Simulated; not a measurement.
# Tl2As2Cd2S2, B3LYP5: a self-consistent calculation at fixed positions

Program: an electronic-structure code (development build), plane waves with its own PAW datasets. The cell is a known structure type with other elements put in, then strained and with its atoms displaced. It was generated, and needn't be a real material.

## Input

Lengths are in Å, energies in eV and positions fractional. Keys for the starting density, mixing and convergence are left out.

```yaml
crystal:
  lattice:
    - [4.331543, 0.015472, 0.016548]
    - [0.015472, 4.336509, 0.019689]
    - [0.036215, 0.04309, 9.500093]
  atoms:
    - { symbol: Tl, position: [0.258194, 0.234492, 0.120589] }
    - { symbol: Tl, position: [0.7537, 0.749208, 0.872229] }
    - { symbol: As, position: [0.239868, 0.244834, 0.69478] }
    - { symbol: As, position: [0.785295, 0.747831, 0.305215] }
    - { symbol: Cd, position: [0.737803, 0.287647, 0.511086] }
    - { symbol: Cd, position: [0.262752, 0.774804, 0.505466] }
    - { symbol: S, position: [0.716097, 0.25045, 0.010087] }
    - { symbol: S, position: [0.260572, 0.76504, 0.000398] }
kpoints:
  mp_grid: { grid: [3, 3, 1], shift: [0, 0, 0] }
magnetization:
  spin_polarized: false
scf:
  occupations: { method: fermi_dirac }
hamiltonian:
  pseudopotentials: { kind: paw }
  xc: b3lyp5
total_charge: 1
basis:
  ecutwfc: 420
```

## Result

The hybrid ran on the mesh above. Its free energy and density were then corrected to a 4×4×2 mesh, by adding the change that a BLYP run showed between the two meshes.

- Free energy: -50965.6060 eV per cell, -6370.7008 eV per atom (its zero depends on the PAW datasets)
- Valence electrons: 107
- k-points at the start of the run: 5
- Spin: not polarised

Electrons near each atom are the smooth valence density's integral over a sphere (radii in Å: Tl 1.40, As 1.40, Cd 1.40, S 1.32). The spheres may overlap, only waves up to 11 Å⁻¹ are summed, and the values aren't ionic charges.

| Atom | Electrons |
|---|---|
| Tl 1 | 11.54 |
| Tl 2 | 11.37 |
| As 3 | 13.79 |
| As 4 | 13.70 |
| Cd 5 | 18.69 |
| Cd 6 | 18.68 |
| S 7 | 5.60 |
| S 8 | 5.55 |

Long-wave Fourier components of the smooth valence density, as its integral over the cell times exp(-iG·r), in electrons:

| h k l | d, Å | Re | Im |
|---|---|---|---|
| 0 0 1 | 9.500 | -19.7 | 2.02 |
| 0 0 2 | 4.750 | 22.8 | -4.04 |
| 0 1 0 | 4.336 | 0.17 | 0.30 |
| 1 0 0 | 4.331 | -0.48 | -0.33 |
| 0 1 1 | 3.958 | 12.1 | -0.78 |
| 1 0 1 | 3.952 | 9.14 | -1.55 |
| 0 1 -1 | 3.931 | -7.86 | -0.24 |
| 1 0 -1 | 3.930 | -8.96 | 1.16 |
| 0 1 2 | 3.217 | -30.4 | -1.07 |
| 1 0 2 | 3.213 | -31.9 | 1.24 |
| 1 0 -2 | 3.188 | 21.2 | -2.53 |
| 0 1 -2 | 3.188 | 28.3 | 0.40 |
| 0 0 3 | 3.167 | -14.1 | 3.03 |
| 1 1 0 | 3.075 | -1.97 | -4.31 |

This state isn't known to be the ground state.
